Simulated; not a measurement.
# Fe2Se2Si2S2Hf2, r2SCAN: a self-consistent calculation at fixed positions

Program: an electronic-structure code (development build), plane waves with its own PAW datasets. The cell is a stack of two films. It was generated, and needn't be a real material.

## Input

Lengths are in Å, energies in eV and positions fractional. Keys for the starting density, mixing and convergence are left out.

```yaml
crystal:
  lattice:
    - [3.607097, 0.002989, 0.000938]
    - [-0.002989, -3.601538, 0.00452]
    - [0.003609, -0.017397, 13.895037]
  atoms:
    - { symbol: Fe, position: [0.654085, 0.35664, 0.211512] }
    - { symbol: Fe, position: [0.139533, 0.856798, 0.213444] }
    - { symbol: Se, position: [0.148732, 0.359933, 0.321089] }
    - { symbol: Se, position: [0.67031, 0.863556, 0.100765] }
    - { symbol: Si, position: [0.082228, 0.279342, 0.889962] }
    - { symbol: Si, position: [0.581684, 0.767706, 0.896579] }
    - { symbol: S, position: [0.603432, 0.266439, 0.68851] }
    - { symbol: S, position: [0.083901, 0.773121, 0.567153] }
    - { symbol: Hf, position: [0.593012, 0.270534, 0.504708] }
    - { symbol: Hf, position: [0.09362, 0.756574, 0.749014] }
kpoints:
  mp_grid: { grid: [5, 5, 2], shift: [0.5, 0.5, 0.5] }
magnetization:
  spin_polarized: false
scf:
  occupations: { method: fermi_dirac }
  lower_state_search: "off"
hamiltonian:
  pseudopotentials: { kind: paw }
  xc: r2scan
basis:
  ecutwfc: 500
```

## Result

- Free energy: -54487.4442 eV per cell, -5448.7444 eV per atom (its zero depends on the PAW datasets)
- Energy extrapolated to zero smearing: -54487.2998 eV per cell
- Valence electrons: 136
- k-points at the start of the run: 25
- Spin: not polarised

Electrons near each atom are the smooth valence density's integral over a sphere (radii in Å: Fe 1.40, Se 1.40, Si 1.40, S 1.32, Hf 1.40). The spheres may overlap, only waves up to 11 Å⁻¹ are summed, and the values aren't ionic charges.

| Atom | Electrons |
|---|---|
| Fe 1 | 16.09 |
| Fe 2 | 16.12 |
| Se 3 | 15.33 |
| Se 4 | 15.19 |
| Si 5 | 3.49 |
| Si 6 | 3.40 |
| S 7 | 5.58 |
| S 8 | 5.56 |
| Hf 9 | 23.82 |
| Hf 10 | 24.16 |

Long-wave Fourier components of the smooth valence density, as its integral over the cell times exp(-iG·r), in electrons:

| h k l | d, Å | Re | Im |
|---|---|---|---|
| 0 0 1 | 13.895 | -13.8 | -15.4 |
| 0 0 2 | 6.947 | -30.3 | -19.1 |
| 0 0 3 | 4.632 | -29.5 | -1.61 |
| 1 0 0 | 3.607 | 2.61 | 1.74 |
| 0 1 0 | 3.602 | -1.49 | 0.05 |
| 1 0 1 | 3.492 | 13.9 | 13.4 |
| 1 0 -1 | 3.491 | -0.68 | -7.15 |
| 0 1 1 | 3.488 | -8.12 | 30.6 |
| 0 1 -1 | 3.484 | 30.9 | 25.2 |
| 0 0 4 | 3.474 | 37.0 | 1.02 |
| 1 0 2 | 3.202 | -15.8 | 36.6 |
| 0 1 2 | 3.201 | 17.9 | -36.5 |
| 1 0 -2 | 3.201 | -51.2 | 15.2 |
| 0 1 -2 | 3.194 | -9.86 | -11.4 |

This state isn't known to be the ground state.
